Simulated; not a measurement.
# S8Ni4Tl2Na2, BLYP: a self-consistent calculation at fixed positions

Program: an electronic-structure code (development build), plane waves with its own PAW datasets. The cell is a known structure type with other elements put in, at an estimated volume. It was generated, and needn't be a real material.

## Input

Lengths are in Å, energies in eV and positions fractional. Keys for the starting density, mixing and convergence are left out.

```yaml
crystal:
  lattice:
    - [5.4856, 0.0, 0.0]
    - [2.7428, -8.984743, 0.0]
    - [0.0, 0.0, -7.336977]
  atoms:
    - { symbol: S, position: [0.862, 0.78, 0.0018] }
    - { symbol: S, position: [0.862, 0.78, 0.4982] }
    - { symbol: S, position: [0.642, 0.22, 0.9982] }
    - { symbol: S, position: [0.642, 0.22, 0.5018] }
    - { symbol: S, position: [0.458, 0.588, 0.75] }
    - { symbol: S, position: [0.046, 0.412, 0.25] }
    - { symbol: S, position: [0.269, 0.992, 0.75] }
    - { symbol: S, position: [0.261, 0.008, 0.25] }
    - { symbol: Ni, position: [0.1096, 0.7828, 0.75] }
    - { symbol: Ni, position: [0.8924, 0.2172, 0.25] }
    - { symbol: Ni, position: [0.534, 0.0, 0.0] }
    - { symbol: Ni, position: [0.534, 0.0, 0.5] }
    - { symbol: Tl, position: [0.0762, 0.3636, 0.75] }
    - { symbol: Tl, position: [0.4398, 0.6364, 0.25] }
    - { symbol: Na, position: [0.6124, 0.7732, 0.75] }
    - { symbol: Na, position: [0.3856, 0.2268, 0.25] }
kpoints:
  mp_grid: { grid: [4, 2, 3], shift: [0.5, 0.5, 0.0] }
magnetization:
  spin_polarized: false
scf:
  occupations: { method: fermi_dirac, width: 0.109 }
  lower_state_search: "off"
hamiltonian:
  pseudopotentials: { kind: paw }
  xc: blyp
basis:
  ecutwfc: 420
```

## Result

- Free energy: -56569.6520 eV per cell, -3535.6032 eV per atom (its zero depends on the PAW datasets)
- Energy extrapolated to zero smearing: -56569.3240 eV per cell
- Valence electrons: 164
- k-points at the start of the run: 8
- Spin: not polarised

Electrons near each atom are the smooth valence density's integral over a sphere (radii in Å: S 1.32, Ni 1.38, Tl 1.40, Na 1.40). The spheres may overlap, only waves up to 11 Å⁻¹ are summed, and the values aren't ionic charges.

| Atom | Electrons |
|---|---|
| S 1 | 5.25 |
| S 2 | 5.25 |
| S 3 | 5.25 |
| S 4 | 5.25 |
| S 5 | 5.25 |
| S 6 | 5.25 |
| S 7 | 5.28 |
| S 8 | 5.28 |
| Ni 9 | 17.66 |
| Ni 10 | 17.66 |
| Ni 11 | 17.58 |
| Ni 12 | 17.58 |
| Tl 13 | 11.09 |
| Tl 14 | 11.09 |
| Na 15 | 9.27 |
| Na 16 | 9.27 |

Long-wave Fourier components of the smooth valence density, as its integral over the cell times exp(-iG·r), in electrons:

| h k l | d, Å | Re | Im |
|---|---|---|---|
| 0 1 0 | 8.985 | 34.3 | 0.00 |
| 0 1 1 | 5.683 | -37.4 | 0.00 |
| 0 1 -1 | 5.683 | 37.4 | 0.00 |
| 1 0 0 | 5.247 | -19.6 | 0.75 |
| 1 1 0 | 5.247 | -19.6 | 0.75 |
| 0 2 0 | 4.492 | -18.1 | 0.00 |
| 1 0 1 | 4.268 | 10.2 | 8.30 |
| 1 0 -1 | 4.268 | -10.2 | -8.30 |
| 1 1 1 | 4.268 | -10.2 | -8.30 |
| 1 1 -1 | 4.268 | 10.2 | 8.30 |
| 1 2 0 | 4.045 | -35.4 | 14.3 |
| 1 -1 0 | 4.045 | -35.4 | 14.3 |
| 0 2 1 | 3.831 | -27.1 | 0.00 |
| 0 2 -1 | 3.831 | 27.1 | 0.00 |

This state isn't known to be the ground state.
